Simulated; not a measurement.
# HfP, r2SCAN: a self-consistent calculation at fixed positions

Program: an electronic-structure code (development build), plane waves with its own PAW datasets. The cell is a known structure type with other elements put in, at an estimated volume. It was generated, and needn't be a real material.

## Input

Lengths are in Å, energies in eV and positions fractional. Keys for the starting density, mixing and convergence are left out.

```yaml
crystal:
  lattice:
    - [0.0, 2.689256, 2.689256]
    - [2.689256, 0.0, 2.689256]
    - [2.689256, 2.689256, 0.0]
  atoms:
    - { symbol: Hf, position: [0.0, 0.0, 0.0] }
    - { symbol: P, position: [0.5, 0.5, 0.5] }
kpoints:
  mp_grid: { grid: [6, 6, 6], shift: [0.0, 0.0, 0.0] }
magnetization:
  spin_polarized: false
scf:
  occupations: { method: cold, width: 0.0286 }
  lower_state_search: "off"
hamiltonian:
  pseudopotentials: { kind: paw }
  xc: r2scan
basis:
  ecutwfc: 500
```

## Result

- Free energy: -16494.8096 eV per cell, -8247.4048 eV per atom (its zero depends on the PAW datasets)
- Energy extrapolated to zero smearing: -16494.8093 eV per cell
- Valence electrons: 31
- k-points at the start of the run: 16
- Spin: not polarised

Electrons near each atom are the smooth valence density's integral over a sphere (radii in Å: Hf 1.40, P 1.39). The spheres may overlap, only waves up to 11 Å⁻¹ are summed, and the values aren't ionic charges.

| Atom | Electrons |
|---|---|
| Hf 1 | 23.88 |
| P 2 | 4.84 |

Long-wave Fourier components of the smooth valence density, as the integral over the cell of the density times exp(-iG·r), in electrons:

| h k l | d, Å | Re | Im |
|---|---|---|---|
| 0 0 1 | 3.105 | 15.7 | 0.00 |
| 0 1 0 | 3.105 | 15.7 | 0.00 |
| 1 0 0 | 3.105 | 15.7 | 0.00 |
| 1 1 1 | 3.105 | 15.7 | 0.00 |
| 0 1 1 | 2.689 | 17.4 | 0.00 |
| 1 0 1 | 2.689 | 17.4 | 0.00 |
| 1 1 0 | 2.689 | 17.4 | 0.00 |
| 0 1 -1 | 1.902 | 11.6 | 0.00 |
| 1 0 -1 | 1.902 | 11.6 | 0.00 |
| 1 1 2 | 1.902 | 11.6 | 0.00 |
| 1 2 1 | 1.902 | 11.6 | 0.00 |
| 1 -1 0 | 1.902 | 11.6 | 0.00 |
| 2 1 1 | 1.902 | 11.6 | 0.00 |
| 0 1 2 | 1.622 | 9.23 | 0.00 |

This state isn't known to be the ground state.
